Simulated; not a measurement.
# Nb6Sn2, a composed functional: a self-consistent calculation at fixed positions

Program: an electronic-structure code (development build), plane waves with its own PAW datasets. The cell is a known structure type with other elements put in, at an estimated volume. It was generated, and needn't be a real material.

## Input

Lengths are in Å, energies in eV and positions fractional. Keys for the starting density, mixing and convergence are left out.

```yaml
crystal:
  lattice:
    - [5.134011, 0.0, 0.0]
    - [0.0, 5.134011, 0.0]
    - [0.0, 0.0, 5.134011]
  atoms:
    - { symbol: Nb, position: [0.25, 0.0, 0.5] }
    - { symbol: Nb, position: [0.5, 0.75, 0.0] }
    - { symbol: Nb, position: [0.75, 0.0, 0.5] }
    - { symbol: Nb, position: [0.5, 0.25, 0.0] }
    - { symbol: Nb, position: [0.0, 0.5, 0.75] }
    - { symbol: Nb, position: [0.0, 0.5, 0.25] }
    - { symbol: Sn, position: [0.0, 0.0, 0.0] }
    - { symbol: Sn, position: [0.5, 0.5, 0.5] }
kpoints:
  mp_grid: { grid: [4, 4, 4], shift: [0.5, 0.5, 0.5] }
magnetization:
  spin_polarized: false
scf:
  occupations: { method: fermi_dirac }
  lower_state_search: "off"
hamiltonian:
  pseudopotentials: { kind: paw }
  xc: { exchange: { rpw86: 0.33, pbe: 0.67 }, correlation: pbe }
basis:
  ecutwfc: 420
```

## Result

- Free energy: -39474.0997 eV per cell, -4934.2625 eV per atom (its zero depends on the PAW datasets)
- Energy extrapolated to zero smearing: -39473.9458 eV per cell
- Valence electrons: 106
- k-points at the start of the run: 4
- Spin: not polarised

Electrons near each atom are the smooth valence density's integral over a sphere (radii in Å: Nb 1.40, Sn 1.40). The spheres may overlap, only waves up to 11 Å⁻¹ are summed, and the values aren't ionic charges.

| Atom | Electrons |
|---|---|
| Nb 1 | 11.66 |
| Nb 2 | 11.66 |
| Nb 3 | 11.66 |
| Nb 4 | 11.66 |
| Nb 5 | 11.66 |
| Nb 6 | 11.66 |
| Sn 7 | 12.79 |
| Sn 8 | 12.79 |

Long-wave Fourier components of the smooth valence density, as its integral over the cell times exp(-iG·r), in electrons:

| h k l | d, Å | Re | Im |
|---|---|---|---|
| 0 1 1 | 3.630 | 2.44 | 0.00 |
| 0 1 -1 | 3.630 | 2.44 | 0.00 |
| 1 0 1 | 3.630 | 2.44 | 0.00 |
| 1 0 -1 | 3.630 | 2.44 | 0.00 |
| 1 1 0 | 3.630 | 2.44 | 0.00 |
| 1 -1 0 | 3.630 | 2.44 | 0.00 |
| 0 0 2 | 2.567 | 25.3 | 0.00 |
| 0 2 0 | 2.567 | 25.3 | 0.00 |
| 2 0 0 | 2.567 | 25.3 | 0.00 |
| 0 1 2 | 2.296 | 18.8 | 0.00 |
| 0 1 -2 | 2.296 | 18.8 | 0.00 |
| 0 2 1 | 2.296 | -18.8 | 0.00 |
| 0 2 -1 | 2.296 | -18.8 | 0.00 |
| 1 0 2 | 2.296 | -18.8 | 0.00 |

This state isn't known to be the ground state.
